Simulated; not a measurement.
# Cs2Co2Cl5, PBE: a self-consistent calculation at fixed positions

Program: an electronic-structure code (development build), plane waves with its own PAW datasets. The cell is a crystal's, with a point defect. It was generated, and needn't be a real material.

## Input

Lengths are in Å, energies in eV and positions fractional. Keys for the starting density, mixing and convergence are left out.

```yaml
crystal:
  lattice:
    - [7.095524, 0.118563, -0.040429]
    - [-3.445083, 6.199329, 0.093033]
    - [-0.033859, 0.070418, 6.156469]
  atoms:
    - { symbol: Cs, position: [0.29266, 0.653879, 0.7359] }
    - { symbol: Cs, position: [0.665181, 0.291592, 0.257745] }
    - { symbol: Co, position: [0.971328, 0.981317, 0.945487] }
    - { symbol: Co, position: [0.021989, 0.030203, 0.543739] }
    - { symbol: Cl, position: [0.132335, 0.821864, 0.252015] }
    - { symbol: Cl, position: [0.276973, 0.137999, 0.775402] }
    - { symbol: Cl, position: [0.177091, 0.296788, 0.24253] }
    - { symbol: Cl, position: [0.716513, 0.902583, 0.223573] }
    - { symbol: Cl, position: [0.822819, 0.659483, 0.817318] }
kpoints:
  mp_grid: { grid: [3, 3, 3], shift: [0.0, 0.0, 0.0] }
magnetization:
  spin_polarized: false
scf:
  occupations: { method: fermi_dirac, width: 0.0219 }
  lower_state_search: "off"
hamiltonian:
  pseudopotentials: { kind: paw }
  xc: pbe
basis:
  ecutwfc: 420
```

## Result

- Free energy: -26998.2373 eV per cell, -2999.8041 eV per atom (its zero depends on the PAW datasets)
- Energy extrapolated to zero smearing: -26998.2221 eV per cell
- Valence electrons: 87
- k-points at the start of the run: 14
- Spin: not polarised

Electrons near each atom are the smooth valence density's integral over a sphere (radii in Å: Cs 1.40, Co 1.39, Cl 1.28). The spheres may overlap, only waves up to 11 Å⁻¹ are summed, and the values aren't ionic charges.

| Atom | Electrons |
|---|---|
| Cs 1 | 6.68 |
| Cs 2 | 6.70 |
| Co 3 | 16.63 |
| Co 4 | 16.33 |
| Cl 5 | 6.17 |
| Cl 6 | 6.34 |
| Cl 7 | 6.18 |
| Cl 8 | 6.22 |
| Cl 9 | 6.25 |

Long-wave Fourier components of the smooth valence density, as its integral over the cell times exp(-iG·r), in electrons:

| h k l | d, Å | Re | Im |
|---|---|---|---|
| 1 0 0 | 6.260 | 32.9 | -4.57 |
| 0 1 0 | 6.255 | 31.7 | 1.68 |
| 0 0 1 | 6.155 | 3.37 | 2.69 |
| 1 -1 0 | 6.083 | 33.6 | -3.53 |
| 0 1 1 | 4.439 | -6.46 | 8.50 |
| 1 0 1 | 4.392 | 6.82 | 13.0 |
| 1 0 -1 | 4.386 | -5.83 | -0.21 |
| 1 -1 -1 | 4.374 | -0.78 | -12.5 |
| 0 1 -1 | 4.337 | 6.60 | 2.42 |
| 1 -1 1 | 4.281 | 5.28 | 9.59 |
| 1 1 0 | 3.648 | 22.4 | 2.85 |
| 2 -1 0 | 3.546 | 30.3 | -1.18 |
| 1 -2 0 | 3.543 | 29.4 | 5.19 |
| 1 1 1 | 3.158 | 1.63 | 11.0 |

This state isn't known to be the ground state.
